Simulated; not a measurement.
# BrNC7H4, r2SCAN: a self-consistent calculation at fixed positions

Program: an electronic-structure code (development build), plane waves with its own PAW datasets. The cell is a slab in vacuum. It was generated, and needn't be a real material.

## Input

Lengths are in Å, energies in eV and positions fractional. Keys for the starting density, mixing and convergence are left out.

```yaml
crystal:
  lattice:
    - [9.515836, 0.0, 0.0]
    - [0.033603, -4.140241, 0.0]
    - [0.0, 0.0, 20.07322212]
  atoms:
    - { symbol: Br, position: [0.331544, 0.995261, 0.42413155] }
    - { symbol: "N", position: [0.659012, 0.198448, 0.42528463] }
    - { symbol: C, position: [0.152682, 0.799811, 0.42732538] }
    - { symbol: C, position: [0.591825, 0.721151, 0.57531456] }
    - { symbol: C, position: [0.093056, 0.726414, 0.48426685] }
    - { symbol: H, position: [0.63413, 0.789534, 0.53125253] }
    - { symbol: H, position: [0.14179, 0.788286, 0.52576047] }
    - { symbol: C, position: [0.456509, 0.583346, 0.5765503] }
    - { symbol: C, position: [0.964147, 0.558762, 0.48298821] }
    - { symbol: H, position: [0.413876, 0.49431, 0.53567653] }
    - { symbol: H, position: [0.914511, 0.497224, 0.53164749] }
    - { symbol: C, position: [0.901608, 0.466127, 0.42344971] }
    - { symbol: C, position: [0.765451, 0.310069, 0.42537443] }
kpoints:
  mp_grid: { grid: [2, 4, 1], shift: [0.0, 0.0, 0.0] }
magnetization:
  spin_polarized: false
scf:
  occupations: { method: gaussian, width: 0.0698 }
  lower_state_search: "off"
hamiltonian:
  pseudopotentials: { kind: paw }
  xc: r2scan
efield:
  axis: 3
  dipole_correction: true
  amplitude: -0.138
basis:
  ecutwfc: 500
```

## Result

- Free energy: -4988.6425 eV per cell, -383.7417 eV per atom (its zero depends on the PAW datasets)
- Energy extrapolated to zero smearing: -4988.6419 eV per cell
- Valence electrons: 44
- k-points at the start of the run: 6
- Spin: not polarised

Electrons near each atom are the smooth valence density's integral over a sphere (radii in Å: Br 1.40, N 1.02, C 1.06, H 0.66). The spheres may overlap, only waves up to 11 Å⁻¹ are summed, and the values aren't ionic charges.

| Atom | Electrons |
|---|---|
| Br 1 | 6.13 |
| N 2 | 5.36 |
| C 3 | 4.02 |
| C 4 | 4.06 |
| C 5 | 4.93 |
| H 6 | 0.90 |
| H 7 | 1.00 |
| C 8 | 4.09 |
| C 9 | 4.60 |
| H 10 | 0.95 |
| H 11 | 0.83 |
| C 12 | 4.14 |
| C 13 | 5.05 |

Long-wave Fourier components of the smooth valence density, as its integral over the cell times exp(-iG·r), in electrons:

| h k l | d, Å | Re | Im |
|---|---|---|---|
| 0 0 1 | 20.073 | -39.8 | -7.15 |
| 0 0 2 | 10.037 | 28.5 | 12.2 |
| 1 0 0 | 9.515 | -0.25 | 1.16 |
| 1 0 1 | 8.598 | -0.46 | -4.76 |
| 1 0 -1 | 8.598 | -0.59 | 2.91 |
| 1 0 2 | 6.905 | 2.35 | 6.96 |
| 1 0 -2 | 6.905 | 2.76 | -6.45 |
| 0 0 3 | 6.691 | -13.9 | -13.9 |
| 1 0 3 | 5.473 | -4.65 | -7.25 |
| 1 0 -3 | 5.473 | -5.46 | 8.75 |
| 0 0 4 | 5.018 | 0.24 | 12.3 |
| 2 0 0 | 4.758 | 1.41 | -2.25 |
| 2 0 1 | 4.630 | -0.90 | 6.95 |
| 2 0 -1 | 4.630 | -2.48 | -2.45 |

This state isn't known to be the ground state.
